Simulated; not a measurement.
# Pt3InLa, r2SCAN: a self-consistent calculation at fixed positions

Program: an electronic-structure code (development build), plane waves with its own PAW datasets. The cell is a known structure type with other elements put in, at an estimated volume. It was generated, and needn't be a real material.

## Input

Lengths are in Å, energies in eV and positions fractional. Keys for the starting density, mixing and convergence are left out.

```yaml
crystal:
  lattice:
    - [4.255846, 0.0, 0.0]
    - [0.0, 4.255846, 0.0]
    - [0.0, 0.0, 5.391448]
  atoms:
    - { symbol: Pt, position: [0.0, 0.5, 0.5] }
    - { symbol: Pt, position: [0.5, 0.0, 0.5] }
    - { symbol: In, position: [0.5, 0.5, 0.665] }
    - { symbol: La, position: [0.0, 0.0, 0.0] }
    - { symbol: Pt, position: [0.5, 0.5, 0.1076] }
kpoints:
  mp_grid: { grid: [4, 4, 4], shift: [0.5, 0.5, 0.5] }
magnetization:
  spin_polarized: false
scf:
  occupations: { method: fermi_dirac }
  lower_state_search: "off"
hamiltonian:
  pseudopotentials: { kind: paw }
  xc: r2scan
basis:
  ecutwfc: 500
```

## Result

- Free energy: -49487.6046 eV per cell, -9897.5209 eV per atom (its zero depends on the PAW datasets)
- Energy extrapolated to zero smearing: -49487.5728 eV per cell
- Valence electrons: 78
- k-points at the start of the run: 6
- Spin: not polarised

Electrons near each atom are the smooth valence density's integral over a sphere (radii in Å: Pt 1.40, In 1.40, La 1.40). The spheres may overlap, only waves up to 11 Å⁻¹ are summed, and the values aren't ionic charges.

| Atom | Electrons |
|---|---|
| Pt 1 | 17.32 |
| Pt 2 | 17.32 |
| In 3 | 12.86 |
| La 4 | 8.15 |
| Pt 5 | 17.19 |

Long-wave Fourier components of the smooth valence density, as its integral over the cell times exp(-iG·r), in electrons:

| h k l | d, Å | Re | Im |
|---|---|---|---|
| 0 0 1 | 5.391 | -16.4 | -0.28 |
| 0 1 0 | 4.256 | -17.3 | 0.00 |
| 1 0 0 | 4.256 | -17.3 | 0.00 |
| 0 1 1 | 3.341 | -0.55 | 0.31 |
| 0 1 -1 | 3.341 | -0.55 | -0.31 |
| 1 0 1 | 3.341 | -0.55 | 0.31 |
| 1 0 -1 | 3.341 | -0.55 | -0.31 |
| 1 1 0 | 3.009 | 0.61 | 0.00 |
| 1 -1 0 | 3.009 | 0.61 | 0.00 |
| 0 0 2 | 2.696 | 21.8 | -15.7 |
| 1 1 1 | 2.628 | 26.1 | -0.22 |
| 1 1 -1 | 2.628 | 26.1 | 0.22 |
| 1 -1 1 | 2.628 | 26.1 | -0.22 |
| 1 -1 -1 | 2.628 | 26.1 | 0.22 |

This state isn't known to be the ground state.
